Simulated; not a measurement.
# Cs2O4H6, a composed functional: a self-consistent calculation at fixed positions

Program: an electronic-structure code (development build), plane waves with its own PAW datasets. The cell is disordered. It was generated, and needn't be a real material.

## Input

Lengths are in Å, energies in eV and positions fractional. Keys for the starting density, mixing and convergence are left out.

```yaml
crystal:
  lattice:
    - [5.158992, 0.62695, 0.55285]
    - [-0.994642, 5.203583, -0.360196]
    - [0.218595, -0.133706, 5.505679]
  atoms:
    - { symbol: Cs, position: [0.85372, 0.455043, 0.301178] }
    - { symbol: Cs, position: [0.123701, 0.01308, 0.719596] }
    - { symbol: O, position: [0.183705, 0.533255, 0.858745] }
    - { symbol: O, position: [0.631056, 0.684783, 0.950696] }
    - { symbol: O, position: [0.48432, 0.422973, 0.813215] }
    - { symbol: O, position: [0.509204, 0.191114, 0.008833] }
    - { symbol: H, position: [0.504009, 0.000718, 0.191834] }
    - { symbol: H, position: [0.584212, 0.94993, 0.387816] }
    - { symbol: H, position: [0.631093, 0.954001, 0.901802] }
    - { symbol: H, position: [0.356714, 0.400201, 0.285703] }
    - { symbol: H, position: [0.71121, 0.27225, 0.805438] }
    - { symbol: H, position: [0.544633, 0.789572, 0.740469] }
kpoints:
  mp_grid: { grid: [4, 4, 4], shift: [0.5, 0.5, 0.0] }
magnetization:
  spin_polarized: false
scf:
  occupations: { method: gaussian, width: 0.0744 }
  lower_state_search: "off"
hamiltonian:
  pseudopotentials: { kind: paw }
  xc: { exchange: r2scan, correlation: pbesol }
basis:
  ecutwfc: 500
```

## Result

- Free energy: -13749.7710 eV per cell, -1145.8143 eV per atom (its zero depends on the PAW datasets)
- Energy extrapolated to zero smearing: -13749.7710 eV per cell
- Valence electrons: 48
- k-points at the start of the run: 32
- Spin: not polarised

Electrons near each atom are the smooth valence density's integral over a sphere (radii in Å: Cs 1.40, O 0.95, H 0.66). The spheres may overlap, only waves up to 11 Å⁻¹ are summed, and the values aren't ionic charges.

| Atom | Electrons |
|---|---|
| Cs 1 | 6.74 |
| Cs 2 | 6.76 |
| O 3 | 5.45 |
| O 4 | 5.46 |
| O 5 | 5.45 |
| O 6 | 5.52 |
| H 7 | 0.52 |
| H 8 | 0.59 |
| H 9 | 0.56 |
| H 10 | 0.53 |
| H 11 | 0.53 |
| H 12 | 0.49 |

Long-wave Fourier components of the smooth valence density, as its integral over the cell times exp(-iG·r), in electrons:

| h k l | d, Å | Re | Im |
|---|---|---|---|
| 0 0 1 | 5.434 | 13.4 | 10.6 |
| 0 1 0 | 5.274 | -8.46 | -3.67 |
| 1 0 0 | 5.164 | -7.98 | 0.54 |
| 1 0 1 | 4.026 | -2.01 | -1.81 |
| 0 1 -1 | 3.966 | -2.41 | -0.34 |
| 1 -1 0 | 3.808 | 2.45 | -4.11 |
| 0 1 1 | 3.626 | -5.54 | -0.68 |
| 1 1 0 | 3.581 | -1.10 | 1.62 |
| 1 0 -1 | 3.513 | -16.7 | 2.78 |
| 1 -1 1 | 3.392 | 0.15 | 8.39 |
| 1 1 1 | 3.037 | -5.68 | 11.4 |
| 1 1 -1 | 2.946 | 1.31 | -0.60 |
| 1 -1 -1 | 2.902 | 3.54 | -6.88 |
| 0 0 2 | 2.717 | -1.79 | 10.5 |

This state isn't known to be the ground state.
